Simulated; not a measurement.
# Rh9La3, PBE: a self-consistent calculation at fixed positions

Program: an electronic-structure code (development build), plane waves with its own PAW datasets. The cell matches entry 1539391 of the Crystallography Open Database, at 1.010 times its volume per atom.

## Input

Lengths are in Å, energies in eV and positions fractional. Keys for the starting density, mixing and convergence are left out.

```yaml
crystal:
  lattice:
    - [2.671622, 4.627384, 0.0]
    - [-2.671622, 4.627384, 0.0]
    - [-2.671622, 1.542458, 8.848557]
  atoms:
    - { symbol: Rh, position: [0.5831, 0.8338, 0.2487] }
    - { symbol: Rh, position: [0.5831, 0.3344, 0.2487] }
    - { symbol: Rh, position: [0.0825, 0.3344, 0.2487] }
    - { symbol: Rh, position: [0.4169, 0.1662, 0.7513] }
    - { symbol: Rh, position: [0.9175, 0.6656, 0.7513] }
    - { symbol: Rh, position: [0.4169, 0.6656, 0.7513] }
    - { symbol: La, position: [0.1414, 0.7172, 0.4242] }
    - { symbol: La, position: [0.8586, 0.2828, 0.5758] }
    - { symbol: Rh, position: [0.5, 0.0, 0.5] }
    - { symbol: Rh, position: [0.3336, 0.3328, 0.0008] }
    - { symbol: Rh, position: [0.6664, 0.6672, 0.9992] }
    - { symbol: La, position: [0.0, 0.0, 0.0] }
kpoints:
  mp_grid: { grid: [4, 4, 2], shift: [0.0, 0.5, 0.5] }
magnetization:
  spin_polarized: false
scf:
  occupations: { method: fermi_dirac }
  lower_state_search: "off"
hamiltonian:
  pseudopotentials: { kind: paw }
  xc: pbe
basis:
  ecutwfc: 420
```

## Result

- Free energy: -76382.4933 eV per cell, -6365.2078 eV per atom (its zero depends on the PAW datasets)
- Energy extrapolated to zero smearing: -76382.2908 eV per cell
- Valence electrons: 186
- k-points at the start of the run: 10
- Spin: not polarised

Electrons near each atom are the smooth valence density's integral over a sphere (radii in Å: Rh 1.40, La 1.40). The spheres may overlap, only waves up to 11 Å⁻¹ are summed, and the values aren't ionic charges.

| Atom | Electrons |
|---|---|
| Rh 1 | 16.35 |
| Rh 2 | 16.35 |
| Rh 3 | 16.35 |
| Rh 4 | 16.35 |
| Rh 5 | 16.35 |
| Rh 6 | 16.35 |
| La 7 | 8.37 |
| La 8 | 8.37 |
| Rh 9 | 16.35 |
| Rh 10 | 16.28 |
| Rh 11 | 16.28 |
| La 12 | 8.23 |

Long-wave Fourier components of the smooth valence density, as its integral over the cell times exp(-iG·r), in electrons:

| h k l | d, Å | Re | Im |
|---|---|---|---|
| 0 0 1 | 8.849 | 9.32 | 0.00 |
| 1 0 0 | 4.559 | -36.0 | 0.00 |
| 0 1 1 | 4.559 | -36.0 | 0.00 |
| 1 1 0 | 4.559 | -36.0 | 0.00 |
| 0 0 2 | 4.424 | -26.4 | 0.00 |
| 0 1 0 | 4.370 | -9.83 | 0.00 |
| 1 0 -1 | 4.370 | -9.84 | 0.00 |
| 1 1 1 | 4.370 | -9.84 | 0.00 |
| 0 1 2 | 3.796 | 7.64 | 0.00 |
| 1 0 1 | 3.796 | 7.65 | 0.00 |
| 1 1 -1 | 3.796 | 7.65 | 0.00 |
| 0 1 -1 | 3.488 | -0.98 | 0.00 |
| 1 0 -2 | 3.488 | -0.97 | 0.00 |
| 1 1 2 | 3.488 | -0.97 | 0.00 |

This state isn't known to be the ground state.
